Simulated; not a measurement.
# K2F6RhNa, r2SCAN with spin-orbit coupling: a self-consistent calculation at fixed positions

Program: an electronic-structure code (development build), plane waves with its own PAW datasets. The cell is strained, with displaced atoms. It was generated, and needn't be a real material.

## Input

Lengths are in Å, energies in eV and positions fractional. Keys for the starting density, mixing and convergence are left out.

```yaml
crystal:
  lattice:
    - [-0.072425, 4.317221, 4.077999]
    - [4.216937, -0.120923, 4.126496]
    - [3.923108, 4.071889, 0.172907]
  atoms:
    - { symbol: K, position: [0.24148, 0.27669, 0.256183] }
    - { symbol: K, position: [0.702725, 0.773203, 0.820082] }
    - { symbol: F, position: [0.715237, 0.277653, 0.234392] }
    - { symbol: F, position: [0.246617, 0.770273, 0.205333] }
    - { symbol: F, position: [0.242982, 0.765961, 0.7564] }
    - { symbol: F, position: [0.780611, 0.286927, 0.770341] }
    - { symbol: F, position: [0.21118, 0.259728, 0.726012] }
    - { symbol: F, position: [0.749944, 0.723823, 0.305558] }
    - { symbol: Rh, position: [0.038171, 0.980829, 0.009391] }
    - { symbol: Na, position: [0.548547, 0.507431, 0.514667] }
kpoints:
  mp_grid: { grid: [4, 4, 4], shift: [0.0, 0.0, 0.0] }
magnetization:
  noncollinear: true
  spin_orbit: true
scf:
  occupations: { method: fermi_dirac }
hamiltonian:
  pseudopotentials: { kind: paw_fr }
  xc: r2scan
basis:
  ecutwfc: 500
```

## Result

- Free energy: -15844.5115 eV per cell, -1584.4512 eV per atom (its zero depends on the PAW datasets)
- Energy extrapolated to zero smearing: -15844.5115 eV per cell
- Valence electrons: 86
- k-points at the start of the run: 36
- Spin: spinor wavefunctions, with every site's spin moment under 0.01 μB

Electrons near each atom are the smooth valence density's integral over a sphere (radii in Å: K 1.40, F 0.96, Rh 1.40, Na 1.40). The spheres may overlap, only waves up to 11 Å⁻¹ are summed, and the values aren't ionic charges.

| Atom | Electrons |
|---|---|
| K 1 | 7.84 |
| K 2 | 7.86 |
| F 3 | 6.71 |
| F 4 | 6.90 |
| F 5 | 6.76 |
| F 6 | 6.73 |
| F 7 | 6.78 |
| F 8 | 6.78 |
| Rh 9 | 17.01 |
| Na 10 | 9.60 |

Long-wave Fourier components of the smooth valence density, as its integral over the cell times exp(-iG·r), in electrons:

| h k l | d, Å | Re | Im |
|---|---|---|---|
| 0 1 0 | 4.932 | 3.14 | 2.06 |
| 1 0 0 | 4.847 | 6.09 | -1.06 |
| 1 1 1 | 4.754 | 14.9 | 0.61 |
| 0 0 1 | 4.487 | 8.57 | -0.20 |
| 1 0 1 | 4.241 | 18.6 | -3.51 |
| 0 1 1 | 4.090 | 20.6 | 4.07 |
| 1 1 0 | 4.010 | 19.1 | -9.72 |
| 1 -1 0 | 3.084 | 15.3 | -5.46 |
| 2 1 1 | 2.964 | 15.4 | -6.86 |
| 1 2 1 | 2.948 | 13.2 | -11.1 |
| 0 1 -1 | 2.866 | 16.3 | 2.33 |
| 1 1 2 | 2.821 | 13.4 | -9.54 |
| 1 0 -1 | 2.786 | 13.8 | -4.68 |
| 2 0 1 | 2.611 | 1.82 | -0.25 |

This state isn't known to be the ground state.
